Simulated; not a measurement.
# Gd4Si4Mn4, PBEsol: a self-consistent calculation at fixed positions

Program: an electronic-structure code (development build), plane waves with its own PAW datasets. The cell is a known structure type with other elements put in, at an estimated volume. It was generated, and needn't be a real material.

## Input

Lengths are in Å, energies in eV and positions fractional. Keys for the starting density, mixing and convergence are left out.

```yaml
crystal:
  lattice:
    - [7.10979, 0.0, 0.0]
    - [0.0, 4.154281, 0.0]
    - [0.0, 0.0, 8.16483]
  atoms:
    - { symbol: Gd, position: [0.523, 0.25, 0.322] }
    - { symbol: Gd, position: [0.977, 0.75, 0.822] }
    - { symbol: Gd, position: [0.023, 0.25, 0.178] }
    - { symbol: Gd, position: [0.477, 0.75, 0.678] }
    - { symbol: Si, position: [0.768, 0.25, 0.624] }
    - { symbol: Si, position: [0.732, 0.75, 0.124] }
    - { symbol: Si, position: [0.268, 0.25, 0.876] }
    - { symbol: Si, position: [0.232, 0.75, 0.376] }
    - { symbol: Mn, position: [0.145, 0.25, 0.562] }
    - { symbol: Mn, position: [0.355, 0.75, 0.062] }
    - { symbol: Mn, position: [0.645, 0.25, 0.938] }
    - { symbol: Mn, position: [0.855, 0.75, 0.438] }
kpoints:
  mp_grid: { grid: [3, 4, 3], shift: [0.0, 0.0, 0.0] }
magnetization:
  spin_polarized: false
scf:
  occupations: { method: methfessel_paxton, width: 0.0359 }
  lower_state_search: "off"
hamiltonian:
  pseudopotentials: { kind: paw }
  xc: pbesol
basis:
  ecutwfc: 420
```

## Result

- Free energy: -54844.2717 eV per cell, -4570.3560 eV per atom (its zero depends on the PAW datasets)
- Energy extrapolated to zero smearing: -54844.2674 eV per cell
- Valence electrons: 148
- k-points at the start of the run: 12
- Spin: not polarised

Electrons near each atom are the smooth valence density's integral over a sphere (radii in Å: Gd 1.40, Si 1.40, Mn 1.40). The spheres may overlap, only waves up to 11 Å⁻¹ are summed, and the values aren't ionic charges.

| Atom | Electrons |
|---|---|
| Gd 1 | 15.88 |
| Gd 2 | 15.88 |
| Gd 3 | 15.88 |
| Gd 4 | 15.88 |
| Si 5 | 3.29 |
| Si 6 | 3.29 |
| Si 7 | 3.29 |
| Si 8 | 3.29 |
| Mn 9 | 14.24 |
| Mn 10 | 14.24 |
| Mn 11 | 14.24 |
| Mn 12 | 14.24 |

Long-wave Fourier components of the smooth valence density, as the integral over the cell of the density times exp(-iG·r), in electrons:

| h k l | d, Å | Re | Im |
|---|---|---|---|
| 1 0 1 | 5.362 | -5.26 | 0.00 |
| 1 0 -1 | 5.362 | -5.26 | 0.00 |
| 0 0 2 | 4.082 | 2.40 | 0.00 |
| 0 1 1 | 3.703 | -21.6 | 0.00 |
| 0 1 -1 | 3.703 | 21.6 | 0.00 |
| 2 0 0 | 3.555 | 28.2 | 0.00 |
| 1 0 2 | 3.540 | -24.3 | 0.00 |
| 1 0 -2 | 3.540 | 24.3 | 0.00 |
| 1 1 1 | 3.284 | 25.4 | 0.00 |
| 1 1 -1 | 3.284 | 25.4 | 0.00 |
| 1 -1 1 | 3.284 | -25.4 | 0.00 |
| 1 -1 -1 | 3.284 | -25.4 | 0.00 |
| 2 0 1 | 3.259 | 3.63 | 0.00 |
| 2 0 -1 | 3.259 | -3.63 | 0.00 |

This state isn't known to be the ground state. Spin polarisation was switched off, and a magnetic state may lie much lower.
